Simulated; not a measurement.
# Bi2Br6W, a composed functional: a self-consistent calculation at fixed positions

Program: an electronic-structure code (development build), plane waves with its own PAW datasets. The cell is a known structure type with other elements put in, at an estimated volume. It was generated, and needn't be a real material.

## Input

Lengths are in Å, energies in eV and positions fractional. Keys for the starting density, mixing and convergence are left out.

```yaml
crystal:
  lattice:
    - [0.0, 5.044345, 5.044345]
    - [5.044345, 0.0, 5.044345]
    - [5.044345, 5.044345, 0.0]
  atoms:
    - { symbol: Bi, position: [0.25, 0.25, 0.25] }
    - { symbol: Bi, position: [0.75, 0.75, 0.75] }
    - { symbol: Br, position: [0.75979, 0.24021, 0.24021] }
    - { symbol: Br, position: [0.24021, 0.75979, 0.24021] }
    - { symbol: Br, position: [0.24021, 0.75979, 0.75979] }
    - { symbol: Br, position: [0.75979, 0.24021, 0.75979] }
    - { symbol: Br, position: [0.24021, 0.24021, 0.75979] }
    - { symbol: Br, position: [0.75979, 0.75979, 0.24021] }
    - { symbol: W, position: [0.0, 0.0, 0.0] }
kpoints:
  mp_grid: { grid: [3, 3, 3], shift: [0.0, 0.0, 0.0] }
magnetization:
  spin_polarized: false
scf:
  occupations: { method: fermi_dirac, width: 0.0803 }
  lower_state_search: "off"
hamiltonian:
  pseudopotentials: { kind: paw }
  xc: { exchange: pbe, correlation: pbe }
basis:
  ecutwfc: 420
```

## Result

- Free energy: -51877.4041 eV per cell, -5764.1560 eV per atom (its zero depends on the PAW datasets)
- Energy extrapolated to zero smearing: -51877.2912 eV per cell
- Valence electrons: 86
- k-points at the start of the run: 4
- Spin: not polarised

Electrons near each atom are the smooth valence density's integral over a sphere (radii in Å: Bi 1.40, Br 1.40, W 1.40). The spheres may overlap, only waves up to 11 Å⁻¹ are summed, and the values aren't ionic charges.

| Atom | Electrons |
|---|---|
| Bi 1 | 12.55 |
| Bi 2 | 12.55 |
| Br 3 | 6.13 |
| Br 4 | 6.13 |
| Br 5 | 6.13 |
| Br 6 | 6.13 |
| Br 7 | 6.13 |
| Br 8 | 6.13 |
| W 9 | 12.73 |

Long-wave Fourier components of the smooth valence density, as its integral over the cell times exp(-iG·r), in electrons:

| h k l | d, Å | Re | Im |
|---|---|---|---|
| 0 0 1 | 5.825 | 13.5 | 0.00 |
| 0 1 0 | 5.825 | 13.5 | 0.00 |
| 1 0 0 | 5.825 | 13.5 | 0.00 |
| 1 1 1 | 5.825 | 13.5 | 0.00 |
| 0 1 1 | 5.044 | -1.92 | 0.00 |
| 1 0 1 | 5.044 | -1.92 | 0.00 |
| 1 1 0 | 5.044 | -1.92 | 0.00 |
| 1 2 1 | 3.567 | 19.6 | 0.00 |
| 2 1 1 | 3.567 | 19.6 | 0.00 |
| 0 1 -1 | 3.567 | 19.6 | 0.00 |
| 1 0 -1 | 3.567 | 19.6 | 0.00 |
| 1 1 2 | 3.567 | 19.6 | 0.00 |
| 1 -1 0 | 3.567 | 19.6 | 0.00 |
| 0 1 2 | 3.042 | 7.07 | 0.00 |

This state isn't known to be the ground state.
